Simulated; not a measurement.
# O, BLYP: a self-consistent calculation at fixed positions

Program: an electronic-structure code (development build), plane waves with its own PAW datasets. The system is an isolated atom, molecule or cluster in a periodic box.

## Input

Lengths are in Å, energies in eV and positions fractional. Keys for the starting density, mixing and convergence are left out.

```yaml
crystal:
  lattice:
    - [8.741485, 0.0, 0.0]
    - [0.0, 11.623418, 0.0]
    - [0.0, 0.0, 11.587976]
  atoms:
    - { symbol: O, position: [0.707029, 0.48348, 0.987181] }
kpoints:
  mp_grid: { grid: [1, 1, 1], shift: [0.0, 0.0, 0.0] }
magnetization:
  spin_polarized: false
scf:
  occupations: { method: gaussian, width: 0.2486 }
  lower_state_search: "off"
hamiltonian:
  pseudopotentials: { kind: paw }
  xc: blyp
basis:
  ecutwfc: 420
```

## Result

- Free energy: -562.4757 eV per cell, -562.4757 eV per atom (its zero depends on the PAW datasets)
- Energy extrapolated to zero smearing: -562.2839 eV per cell
- Valence electrons: 6
- k-points at the start of the run: 1
- Spin: not polarised

Electrons near each atom are the smooth valence density's integral over a sphere (radii in Å: O 0.95). The spheres may overlap, only waves up to 11 Å⁻¹ are summed, and the values aren't ionic charges.

| Atom | Electrons |
|---|---|
| O 1 | 4.99 |

Long-wave Fourier components of the smooth valence density, as its integral over the cell times exp(-iG·r), in electrons:

| h k l | d, Å | Re | Im |
|---|---|---|---|
| 0 1 0 | 11.623 | -5.81 | -0.60 |
| 0 0 1 | 11.588 | 5.82 | 0.47 |
| 1 0 0 | 8.742 | -1.53 | 5.52 |
| 0 1 1 | 8.206 | -5.59 | -1.04 |
| 0 1 -1 | 8.206 | -5.69 | -0.13 |
| 1 1 0 | 6.986 | 2.04 | -5.19 |
| 1 -1 0 | 6.986 | 0.92 | -5.50 |
| 1 0 1 | 6.979 | -1.92 | 5.24 |
| 1 0 -1 | 6.979 | -1.05 | 5.48 |
| 1 1 1 | 5.983 | 2.39 | -4.89 |
| 1 1 -1 | 5.983 | 1.57 | -5.21 |
| 1 -1 1 | 5.983 | 1.33 | -5.27 |
| 1 -1 -1 | 5.983 | 0.47 | -5.42 |
| 0 2 0 | 5.812 | 5.29 | 1.11 |

This state isn't known to be the ground state.
